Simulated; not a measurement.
# Hg2Ag2V2O8, a composed functional: a self-consistent calculation at fixed positions

Program: an electronic-structure code (development build), plane waves with its own PAW datasets. The cell matches entry 4308659 of the Crystallography Open Database, at 0.982 times its volume per atom.

## Input

Lengths are in Å, energies in eV and positions fractional. Keys for the starting density, mixing and convergence are left out.

```yaml
crystal:
  lattice:
    - [0.0, 5.539983, 0.0]
    - [4.940904, -2.769992, 0.0]
    - [0.562905, 0.0, -7.056396]
  atoms:
    - { symbol: Hg, position: [0.0005, 0.0, 0.5] }
    - { symbol: Hg, position: [0.9999, 0.0, 0.0] }
    - { symbol: Ag, position: [0.63863, 0.27806, 0.24478] }
    - { symbol: Ag, position: [0.36057, 0.72194, 0.75522] }
    - { symbol: V, position: [0.68256, 0.37192, 0.7516] }
    - { symbol: V, position: [0.31064, 0.62808, 0.2484] }
    - { symbol: O, position: [0.341, 0.282, 0.7685] }
    - { symbol: O, position: [0.059, 0.718, 0.2315] }
    - { symbol: O, position: [0.9223, 0.735, 0.738] }
    - { symbol: O, position: [0.1873, 0.265, 0.262] }
    - { symbol: O, position: [0.4965, 0.751, 0.4481] }
    - { symbol: O, position: [0.7455, 0.249, 0.5519] }
    - { symbol: O, position: [0.7728, 0.2396, 0.949] }
    - { symbol: O, position: [0.5332, 0.7604, 0.051] }
kpoints:
  mp_grid: { grid: [4, 4, 3], shift: [0.0, 0.5, 0.5] }
magnetization:
  spin_polarized: false
scf:
  occupations: { method: fermi_dirac }
  lower_state_search: "off"
hamiltonian:
  pseudopotentials: { kind: paw }
  xc:
    exchange: { pbe: { weight: 1.0, kappa: 0.516, mu: 0.252 } }
    correlation: { pbe: { weight: 1.0, beta: 0.0636 } }
basis:
  ecutwfc: 420
```

## Result

- Free energy: -53285.5915 eV per cell, -3806.1137 eV per atom (its zero depends on the PAW datasets)
- Energy extrapolated to zero smearing: -53285.5909 eV per cell
- Valence electrons: 152
- k-points at the start of the run: 16
- Spin: not polarised

Electrons near each atom are the smooth valence density's integral over a sphere (radii in Å: Hg 1.40, Ag 1.40, V 1.40, O 0.95). The spheres may overlap, only waves up to 11 Å⁻¹ are summed, and the values aren't ionic charges.

| Atom | Electrons |
|---|---|
| Hg 1 | 18.58 |
| Hg 2 | 18.46 |
| Ag 3 | 17.90 |
| Ag 4 | 17.90 |
| V 5 | 14.44 |
| V 6 | 14.44 |
| O 7 | 5.67 |
| O 8 | 5.67 |
| O 9 | 5.67 |
| O 10 | 5.67 |
| O 11 | 5.64 |
| O 12 | 5.64 |
| O 13 | 5.67 |
| O 14 | 5.67 |

Long-wave Fourier components of the smooth valence density, as the integral over the cell of the density times exp(-iG·r), in electrons:

| h k l | d, Å | Re | Im |
|---|---|---|---|
| 0 0 1 | 7.056 | 1.84 | 0.00 |
| 0 1 0 | 4.925 | 10.1 | 0.00 |
| 1 -1 0 | 4.829 | 2.70 | 2.51 |
| 1 0 0 | 4.829 | 2.70 | 2.51 |
| 0 1 1 | 4.199 | -9.02 | 0.00 |
| 1 -1 -1 | 4.059 | -2.60 | -1.26 |
| 1 0 1 | 4.059 | -2.60 | -1.26 |
| 1 0 -1 | 3.914 | 2.54 | 2.41 |
| 1 -1 1 | 3.914 | 2.54 | 2.41 |
| 0 1 -1 | 3.896 | 8.92 | 0.00 |
| 0 0 2 | 3.528 | -21.6 | 0.00 |
| 0 1 2 | 2.983 | 45.4 | 0.00 |
| 1 0 2 | 2.903 | 35.8 | 13.3 |
| 1 -1 -2 | 2.903 | 35.8 | 13.3 |

This state isn't known to be the ground state.
